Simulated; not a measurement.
# Ba2CuO3, HSE06: a self-consistent calculation at fixed positions

Program: an electronic-structure code (development build), plane waves with its own PAW datasets. The cell is a known structure type with other elements put in, at an estimated volume. It was generated, and needn't be a real material.

## Input

Lengths are in Å, energies in eV and positions fractional. Keys for the starting density, mixing and convergence are left out.

```yaml
crystal:
  lattice:
    - [0.0, 0.0, 3.516734]
    - [0.0, -4.077857, 0.0]
    - [6.603453, 2.038929, -1.758367]
  atoms:
    - { symbol: Ba, position: [0.65, 0.15, 0.3] }
    - { symbol: Ba, position: [0.35, 0.85, 0.7] }
    - { symbol: Cu, position: [0.0, 0.5, 0.0], spin: 1.0 }
    - { symbol: O, position: [0.84, 0.34, 0.68] }
    - { symbol: O, position: [0.16, 0.66, 0.32] }
    - { symbol: O, position: [0.0, 0.0, 0.0] }
kpoints:
  mp_grid: { grid: [5, 5, 3], shift: [0, 0, 0] }
magnetization:
  spin_polarized: true
scf:
  occupations: { method: fermi_dirac }
hamiltonian:
  pseudopotentials: { kind: paw }
  xc: hse06
basis:
  ecutwfc: 420
```

## Result

- Free energy: -20238.1817 eV per cell, -3373.0303 eV per atom (its zero depends on the PAW datasets)
- Energy extrapolated to zero smearing: -20238.1815 eV per cell
- Valence electrons: 57
- k-points at the start of the run: 38
- Spin: collinear
- Total spin moment of the cell: about 1.0 μB

Electrons near each atom are the smooth valence density's integral over a sphere (radii in Å: Ba 1.40, Cu 1.40, O 0.95). The spheres may overlap, only waves up to 11 Å⁻¹ are summed, and the values aren't ionic charges. The spin moments are the program's own, from other spheres that don't overlap.

| Atom | Electrons | Spin moment, μB |
|---|---|---|
| Ba 1 | 7.50 | 0.00 |
| Ba 2 | 7.50 | 0.00 |
| Cu 3 | 18.52 | 0.66 |
| O 4 | 5.66 | 0.12 |
| O 5 | 5.66 | 0.12 |
| O 6 | 5.70 | 0.14 |

Long-wave Fourier components of the smooth valence density, as its integral over the cell times exp(-iG·r), in electrons:

| h k l | d, Å | Re | Im |
|---|---|---|---|
| 0 0 1 | 6.604 | 13.7 | 0.00 |
| 0 1 0 | 3.896 | -10.2 | 0.00 |
| 0 1 -1 | 3.896 | -10.2 | 0.00 |
| 1 0 0 | 3.398 | 20.4 | 0.00 |
| 1 0 -1 | 3.398 | 20.4 | 0.00 |
| 0 0 2 | 3.302 | 6.84 | 0.00 |
| 0 1 1 | 2.992 | -7.24 | 0.00 |
| 0 1 -2 | 2.992 | -7.24 | 0.00 |
| 1 0 1 | 2.748 | 15.1 | 0.00 |
| 1 0 -2 | 2.748 | 15.1 | 0.00 |
| 1 1 -1 | 2.663 | -23.3 | 0.00 |
| 1 -1 0 | 2.663 | -23.3 | 0.00 |
| 1 1 0 | 2.470 | -4.50 | 0.00 |
| 1 1 -2 | 2.470 | -4.50 | 0.00 |

This state isn't known to be the ground state.
